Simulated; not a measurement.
# Ni2ScSn, PBE: a self-consistent calculation at fixed positions

Program: an electronic-structure code (development build), plane waves with its own PAW datasets. The cell is a known structure type with other elements put in, at an estimated volume. It was generated, and needn't be a real material.

## Input

Lengths are in Å, energies in eV and positions fractional. Keys for the starting density, mixing and convergence are left out.

```yaml
crystal:
  lattice:
    - [0.0, 3.112984, 3.112984]
    - [3.112984, 0.0, 3.112984]
    - [3.112984, 3.112984, 0.0]
  atoms:
    - { symbol: Ni, position: [0.25, 0.25, 0.25] }
    - { symbol: Ni, position: [0.75, 0.75, 0.75] }
    - { symbol: Sc, position: [0.5, 0.5, 0.5] }
    - { symbol: Sn, position: [0.0, 0.0, 0.0] }
kpoints:
  mp_grid: { grid: [5, 5, 5], shift: [0.0, 0.0, 0.0] }
magnetization:
  spin_polarized: false
scf:
  occupations: { method: fermi_dirac, width: 0.0823 }
  lower_state_search: "off"
hamiltonian:
  pseudopotentials: { kind: paw }
  xc: pbe
basis:
  ecutwfc: 420
```

## Result

- Free energy: -19841.6635 eV per cell, -4960.4159 eV per atom (its zero depends on the PAW datasets)
- Energy extrapolated to zero smearing: -19841.6291 eV per cell
- Valence electrons: 61
- k-points at the start of the run: 10
- Spin: not polarised

Electrons near each atom are the smooth valence density's integral over a sphere (radii in Å: Ni 1.38, Sc 1.40, Sn 1.40). The spheres may overlap, only waves up to 11 Å⁻¹ are summed, and the values aren't ionic charges.

| Atom | Electrons |
|---|---|
| Ni 1 | 17.76 |
| Ni 2 | 17.76 |
| Sc 3 | 9.68 |
| Sn 4 | 12.40 |

Long-wave Fourier components of the smooth valence density, as its integral over the cell times exp(-iG·r), in electrons:

| h k l | d, Å | Re | Im |
|---|---|---|---|
| 0 0 1 | 3.595 | 2.10 | 0.00 |
| 0 1 0 | 3.595 | 2.10 | 0.00 |
| 1 0 0 | 3.595 | 2.10 | 0.00 |
| 1 1 1 | 3.595 | 2.10 | 0.00 |
| 0 1 1 | 3.113 | -12.8 | 0.00 |
| 1 0 1 | 3.113 | -12.8 | 0.00 |
| 1 1 0 | 3.113 | -12.8 | 0.00 |
| 0 1 -1 | 2.201 | 33.1 | 0.00 |
| 1 0 -1 | 2.201 | 33.1 | 0.00 |
| 1 1 2 | 2.201 | 33.1 | 0.00 |
| 1 2 1 | 2.201 | 33.1 | 0.00 |
| 1 -1 0 | 2.201 | 33.1 | 0.00 |
| 2 1 1 | 2.201 | 33.1 | 0.00 |
| 0 1 2 | 1.877 | 1.05 | 0.00 |

This state isn't known to be the ground state.
